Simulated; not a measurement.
# Ca2Ni2N2, r2SCAN: a self-consistent calculation at fixed positions

Program: an electronic-structure code (development build), plane waves with its own PAW datasets. The cell is strained, with displaced atoms. It was generated, and needn't be a real material.

## Input

Lengths are in Å, energies in eV and positions fractional. Keys for the starting density, mixing and convergence are left out.

```yaml
crystal:
  lattice:
    - [3.541669, -0.047423, -0.040863]
    - [-0.047423, 3.52511, -0.023484]
    - [-0.079989, -0.04597, 7.444783]
  atoms:
    - { symbol: Ca, position: [0.000336, 0.015362, 0.250092] }
    - { symbol: Ca, position: [0.022758, 0.017275, 0.745152] }
    - { symbol: Ni, position: [0.505525, 0.496964, 0.996794] }
    - { symbol: Ni, position: [0.502476, 0.490787, 0.510545] }
    - { symbol: "N", position: [0.007922, 0.465773, 0.985653] }
    - { symbol: "N", position: [0.477103, 0.996461, 0.496911] }
kpoints:
  mp_grid: { grid: [5, 5, 3], shift: [0.5, 0.5, 0.0] }
magnetization:
  spin_polarized: false
scf:
  occupations: { method: fermi_dirac }
  lower_state_search: "off"
hamiltonian:
  pseudopotentials: { kind: paw }
  xc: r2scan
basis:
  ecutwfc: 500
```

## Result

- Free energy: -16107.7822 eV per cell, -2684.6304 eV per atom (its zero depends on the PAW datasets)
- Energy extrapolated to zero smearing: -16107.7380 eV per cell
- Valence electrons: 66
- k-points at the start of the run: 38
- Spin: not polarised

Electrons near each atom are the smooth valence density's integral over a sphere (radii in Å: Ca 1.40, Ni 1.38, N 1.02). The spheres may overlap, only waves up to 11 Å⁻¹ are summed, and the values aren't ionic charges.

| Atom | Electrons |
|---|---|
| Ca 1 | 8.50 |
| Ca 2 | 8.56 |
| Ni 3 | 18.41 |
| Ni 4 | 18.47 |
| N 5 | 4.98 |
| N 6 | 5.00 |

Long-wave Fourier components of the smooth valence density, as its integral over the cell times exp(-iG·r), in electrons:

| h k l | d, Å | Re | Im |
|---|---|---|---|
| 0 0 1 | 7.443 | -0.26 | 1.83 |
| 0 0 2 | 3.721 | 24.4 | -0.93 |
| 1 0 0 | 3.540 | -16.5 | -0.93 |
| 0 1 0 | 3.524 | -16.4 | -3.16 |
| 1 0 -1 | 3.225 | 6.17 | 1.48 |
| 0 1 -1 | 3.201 | -7.55 | 1.32 |
| 1 0 1 | 3.169 | 7.70 | -0.21 |
| 0 1 1 | 3.169 | -7.08 | -1.88 |
| 1 0 -2 | 2.594 | -34.8 | -0.54 |
| 0 1 -2 | 2.576 | -34.4 | -1.00 |
| 0 1 2 | 2.542 | -34.1 | -0.03 |
| 1 0 2 | 2.537 | -34.2 | 2.03 |
| 1 -1 0 | 2.532 | 28.8 | -0.89 |
| 0 0 3 | 2.481 | 0.55 | 3.72 |

This state isn't known to be the ground state.
